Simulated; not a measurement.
# Nd3Tl, PBE: a self-consistent calculation at fixed positions

Program: an electronic-structure code (development build), plane waves with its own PAW datasets. The cell is a known structure type with other elements put in, then strained and with its atoms displaced. It was generated, and needn't be a real material.

## Input

Lengths are in Å, energies in eV and positions fractional. Keys for the starting density, mixing and convergence are left out.

```yaml
crystal:
  lattice:
    - [5.198712, 0.006145, -0.011451]
    - [0.006145, 5.18669, 0.002649]
    - [-0.011451, 0.002649, 5.131111]
  atoms:
    - { symbol: Nd, position: [0.967913, 0.426959, 0.429518] }
    - { symbol: Nd, position: [0.494965, 0.063799, 0.467246] }
    - { symbol: Nd, position: [0.565311, 0.5641, 0.003469] }
    - { symbol: Tl, position: [0.974488, 0.886255, 0.003324] }
kpoints:
  mp_grid: { grid: [4, 4, 4], shift: [0.5, 0.5, 0.0] }
magnetization:
  spin_polarized: false
scf:
  occupations: { method: fermi_dirac }
  lower_state_search: "off"
hamiltonian:
  pseudopotentials: { kind: paw }
  xc: pbe
basis:
  ecutwfc: 420
```

## Result

- Free energy: -33431.5795 eV per cell, -8357.8949 eV per atom (its zero depends on the PAW datasets)
- Energy extrapolated to zero smearing: -33430.7339 eV per cell
- Valence electrons: 55
- k-points at the start of the run: 32
- Spin: not polarised

Electrons near each atom are the smooth valence density's integral over a sphere (radii in Å: Nd 1.40, Tl 1.40). The spheres may overlap, only waves up to 11 Å⁻¹ are summed, and the values aren't ionic charges.

| Atom | Electrons |
|---|---|
| Nd 1 | 11.62 |
| Nd 2 | 11.56 |
| Nd 3 | 11.65 |
| Tl 4 | 11.42 |

Long-wave Fourier components of the smooth valence density, as its integral over the cell times exp(-iG·r), in electrons:

| h k l | d, Å | Re | Im |
|---|---|---|---|
| 1 0 0 | 5.199 | 0.40 | 7.70 |
| 0 1 0 | 5.187 | -1.62 | 2.14 |
| 0 0 1 | 5.131 | 1.13 | -7.11 |
| 1 1 0 | 3.676 | -3.02 | -1.55 |
| 1 -1 0 | 3.667 | 0.11 | -5.89 |
| 1 0 -1 | 3.660 | 0.86 | 5.03 |
| 0 1 1 | 3.650 | -3.81 | 16.7 |
| 0 1 -1 | 3.646 | 0.23 | 13.3 |
| 1 0 1 | 3.644 | 2.46 | 1.62 |
| 1 1 -1 | 2.992 | 20.5 | -1.40 |
| 1 -1 -1 | 2.989 | 23.7 | -6.13 |
| 1 1 1 | 2.985 | 17.9 | 5.03 |
| 1 -1 1 | 2.978 | 23.6 | 1.15 |
| 2 0 0 | 2.599 | 19.3 | 0.28 |

This state isn't known to be the ground state.
